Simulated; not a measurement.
# Sr2F2Zn2P2, a composed functional: a self-consistent calculation at fixed positions

Program: an electronic-structure code (development build), plane waves with its own PAW datasets. The cell is strained, with displaced atoms. It was generated, and needn't be a real material.

## Input

Lengths are in Å, energies in eV and positions fractional. Keys for the starting density, mixing and convergence are left out.

```yaml
crystal:
  lattice:
    - [4.027665, -0.002488, 0.01344]
    - [-0.002488, 4.034763, -0.003884]
    - [0.030042, -0.008682, 9.010127]
  atoms:
    - { symbol: Sr, position: [0.202848, 0.238582, 0.341714] }
    - { symbol: Sr, position: [0.788038, 0.761906, 0.683735] }
    - { symbol: F, position: [0.279816, 0.790729, 0.495022] }
    - { symbol: F, position: [0.698984, 0.293227, 0.501407] }
    - { symbol: Zn, position: [0.181705, 0.843893, 0.003335] }
    - { symbol: Zn, position: [0.75217, 0.230101, 0.978631] }
    - { symbol: P, position: [0.763485, 0.758955, 0.174837] }
    - { symbol: P, position: [0.244474, 0.259987, 0.845965] }
kpoints:
  mp_grid: { grid: [5, 5, 2], shift: [0.0, 0.5, 0.0] }
magnetization:
  spin_polarized: false
scf:
  occupations: { method: cold, width: 0.0224 }
  lower_state_search: "off"
hamiltonian:
  pseudopotentials: { kind: paw }
  xc: { exchange: slater, correlation: lyp }
basis:
  ecutwfc: 420
```

## Result

- Free energy: -16230.3020 eV per cell, -2028.7877 eV per atom (its zero depends on the PAW datasets)
- Energy extrapolated to zero smearing: -16230.3020 eV per cell
- Valence electrons: 68
- k-points at the start of the run: 26
- Spin: not polarised

Electrons near each atom are the smooth valence density's integral over a sphere (radii in Å: Sr 1.40, F 0.96, Zn 1.40, P 1.39). The spheres may overlap, only waves up to 11 Å⁻¹ are summed, and the values aren't ionic charges.

| Atom | Electrons |
|---|---|
| Sr 1 | 8.07 |
| Sr 2 | 8.01 |
| F 3 | 6.66 |
| F 4 | 6.65 |
| Zn 5 | 11.60 |
| Zn 6 | 11.52 |
| P 7 | 4.43 |
| P 8 | 4.70 |

Long-wave Fourier components of the smooth valence density, as its integral over the cell times exp(-iG·r), in electrons:

| h k l | d, Å | Re | Im |
|---|---|---|---|
| 0 0 1 | 9.010 | 5.13 | 1.45 |
| 0 0 2 | 4.505 | 22.0 | 4.08 |
| 0 1 0 | 4.035 | 7.39 | -1.56 |
| 1 0 0 | 4.028 | 4.68 | 0.72 |
| 1 0 1 | 3.686 | -1.07 | 1.09 |
| 0 1 -1 | 3.685 | 9.88 | -0.68 |
| 0 1 1 | 3.680 | 2.11 | -1.13 |
| 1 0 -1 | 3.668 | 12.5 | 1.77 |
| 1 0 2 | 3.013 | 7.85 | -1.06 |
| 0 1 -2 | 3.008 | -7.69 | -2.74 |
| 0 0 3 | 3.003 | 10.5 | 0.89 |
| 0 1 2 | 3.003 | 18.0 | -2.59 |
| 1 0 -2 | 2.993 | -8.93 | -1.51 |
| 1 -1 0 | 2.852 | -10.4 | -8.84 |

This state isn't known to be the ground state.
